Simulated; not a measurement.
# Cu4S6Sn2, r2SCAN: a self-consistent calculation at fixed positions

Program: an electronic-structure code (development build), plane waves with its own PAW datasets. The cell is a crystal's, with a point defect. It was generated, and needn't be a real material.

## Input

Lengths are in Å, energies in eV and positions fractional. Keys for the starting density, mixing and convergence are left out.

```yaml
crystal:
  lattice:
    - [3.34809, 5.778288, -0.004274]
    - [3.344582, -5.776262, 0.001173]
    - [2.239244, 0.003643, -6.305192]
  atoms:
    - { symbol: Cu, position: [0.069573, 0.91601, 0.969435] }
    - { symbol: Cu, position: [0.953686, 0.086845, 0.472035] }
    - { symbol: S, position: [0.785561, 0.260983, 0.972966] }
    - { symbol: Cu, position: [0.262236, 0.739407, 0.50565] }
    - { symbol: Sn, position: [0.440731, 0.60836, 0.966041] }
    - { symbol: Sn, position: [0.607333, 0.437321, 0.442106] }
    - { symbol: S, position: [0.840442, 0.021972, 0.848843] }
    - { symbol: S, position: [0.973526, 0.821131, 0.353625] }
    - { symbol: S, position: [0.660966, 0.176272, 0.308824] }
    - { symbol: Cu, position: [0.105948, 0.649635, 0.830697] }
    - { symbol: S, position: [0.474643, 0.310664, 0.86844] }
    - { symbol: S, position: [0.301263, 0.443686, 0.403568] }
kpoints:
  mp_grid: { grid: [3, 3, 3], shift: [0.5, 0.0, 0.0] }
magnetization:
  spin_polarized: false
scf:
  occupations: { method: fermi_dirac }
  lower_state_search: "off"
hamiltonian:
  pseudopotentials: { kind: paw }
  xc: r2scan
total_charge: -1
basis:
  ecutwfc: 500
```

## Result

- Free energy: -44024.6779 eV per cell, -3668.7232 eV per atom (its zero depends on the PAW datasets)
- Energy extrapolated to zero smearing: -44024.6118 eV per cell
- Valence electrons: 141
- k-points at the start of the run: 14
- Spin: not polarised

Electrons near each atom are the smooth valence density's integral over a sphere (radii in Å: Cu 1.40, S 1.32, Sn 1.40). The spheres may overlap, only waves up to 11 Å⁻¹ are summed, and the values aren't ionic charges.

| Atom | Electrons |
|---|---|
| Cu 1 | 18.70 |
| Cu 2 | 18.79 |
| S 3 | 5.70 |
| Cu 4 | 18.66 |
| Sn 5 | 12.37 |
| Sn 6 | 12.77 |
| S 7 | 5.64 |
| S 8 | 5.57 |
| S 9 | 5.61 |
| Cu 10 | 18.94 |
| S 11 | 5.49 |
| S 12 | 5.73 |

Long-wave Fourier components of the smooth valence density, as its integral over the cell times exp(-iG·r), in electrons:

| h k l | d, Å | Re | Im |
|---|---|---|---|
| 0 0 1 | 6.304 | -6.37 | 12.0 |
| 1 -1 0 | 5.777 | -0.39 | -3.45 |
| 1 0 0 | 5.536 | 24.7 | -19.6 |
| 0 1 0 | 5.535 | 1.21 | 22.8 |
| 1 0 1 | 4.944 | 17.5 | 8.10 |
| 0 1 1 | 4.940 | -15.9 | 4.93 |
| 1 -1 1 | 4.261 | 5.61 | -25.3 |
| 1 -1 -1 | 4.257 | 2.01 | -0.01 |
| 0 1 -1 | 3.660 | 14.6 | 15.3 |
| 1 0 -1 | 3.659 | -9.18 | -13.4 |
| 1 1 1 | 3.296 | -22.8 | 10.2 |
| 2 -1 0 | 3.287 | -0.34 | 14.3 |
| 1 -2 0 | 3.287 | 10.3 | 24.2 |
| 1 0 2 | 3.170 | 9.93 | 0.36 |

This state isn't known to be the ground state.
